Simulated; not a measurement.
# Bi2Se4Br2Sr2, r2SCAN: a self-consistent calculation at fixed positions

Program: an electronic-structure code (development build), plane waves with its own PAW datasets. The cell is a known structure type with other elements put in, at an estimated volume. It was generated, and needn't be a real material.

## Input

Lengths are in Å, energies in eV and positions fractional. Keys for the starting density, mixing and convergence are left out.

```yaml
crystal:
  lattice:
    - [6.419532, 0.0, 0.0]
    - [3.209766, -7.137105, 0.0]
    - [0.0, 0.0, -6.284187]
  atoms:
    - { symbol: Bi, position: [0.0796, 0.8408, 0.75] }
    - { symbol: Bi, position: [0.9204, 0.1592, 0.25] }
    - { symbol: Se, position: [0.247, 0.0, 0.0] }
    - { symbol: Se, position: [0.753, 0.0, 0.5] }
    - { symbol: Se, position: [0.753, 0.0, 0.0] }
    - { symbol: Se, position: [0.247, 0.0, 0.5] }
    - { symbol: Br, position: [0.7456, 0.5088, 0.75] }
    - { symbol: Br, position: [0.2544, 0.4912, 0.25] }
    - { symbol: Sr, position: [0.3943, 0.2114, 0.75] }
    - { symbol: Sr, position: [0.6057, 0.7886, 0.25] }
kpoints:
  mp_grid: { grid: [3, 3, 3], shift: [0.0, 0.0, 0.0] }
magnetization:
  spin_polarized: false
scf:
  occupations: { method: cold, width: 0.1072 }
  lower_state_search: "off"
hamiltonian:
  pseudopotentials: { kind: paw }
  xc: r2scan
total_charge: 2
basis:
  ecutwfc: 500
```

## Result

- Free energy: -59450.2397 eV per cell, -5945.0240 eV per atom (its zero depends on the PAW datasets)
- Energy extrapolated to zero smearing: -59450.2479 eV per cell
- Valence electrons: 126
- k-points at the start of the run: 8
- Spin: not polarised

Electrons near each atom are the smooth valence density's integral over a sphere (radii in Å: Bi 1.40, Se 1.40, Br 1.40, Sr 1.40). The spheres may overlap, only waves up to 11 Å⁻¹ are summed, and the values aren't ionic charges.

| Atom | Electrons |
|---|---|
| Bi 1 | 12.95 |
| Bi 2 | 12.95 |
| Se 3 | 15.35 |
| Se 4 | 15.35 |
| Se 5 | 15.35 |
| Se 6 | 15.35 |
| Br 7 | 5.95 |
| Br 8 | 5.95 |
| Sr 9 | 8.14 |
| Sr 10 | 8.14 |

Long-wave Fourier components of the smooth valence density, as its integral over the cell times exp(-iG·r), in electrons:

| h k l | d, Å | Re | Im |
|---|---|---|---|
| 0 1 0 | 7.137 | 64.9 | 0.00 |
| 1 0 0 | 5.855 | 9.98 | 0.00 |
| 1 1 0 | 5.855 | 9.98 | 0.00 |
| 0 1 1 | 4.716 | -5.80 | 0.00 |
| 0 1 -1 | 4.716 | 5.80 | 0.00 |
| 1 0 1 | 4.284 | 8.58 | 0.00 |
| 1 0 -1 | 4.284 | -8.58 | 0.00 |
| 1 1 1 | 4.284 | -8.58 | 0.00 |
| 1 1 -1 | 4.284 | 8.58 | 0.00 |
| 1 2 0 | 3.823 | 7.65 | 0.00 |
| 1 -1 0 | 3.823 | 7.65 | 0.00 |
| 0 2 0 | 3.569 | 38.2 | 0.00 |
| 1 2 1 | 3.266 | -33.0 | 0.00 |
| 1 2 -1 | 3.266 | 33.0 | 0.00 |

This state isn't known to be the ground state.
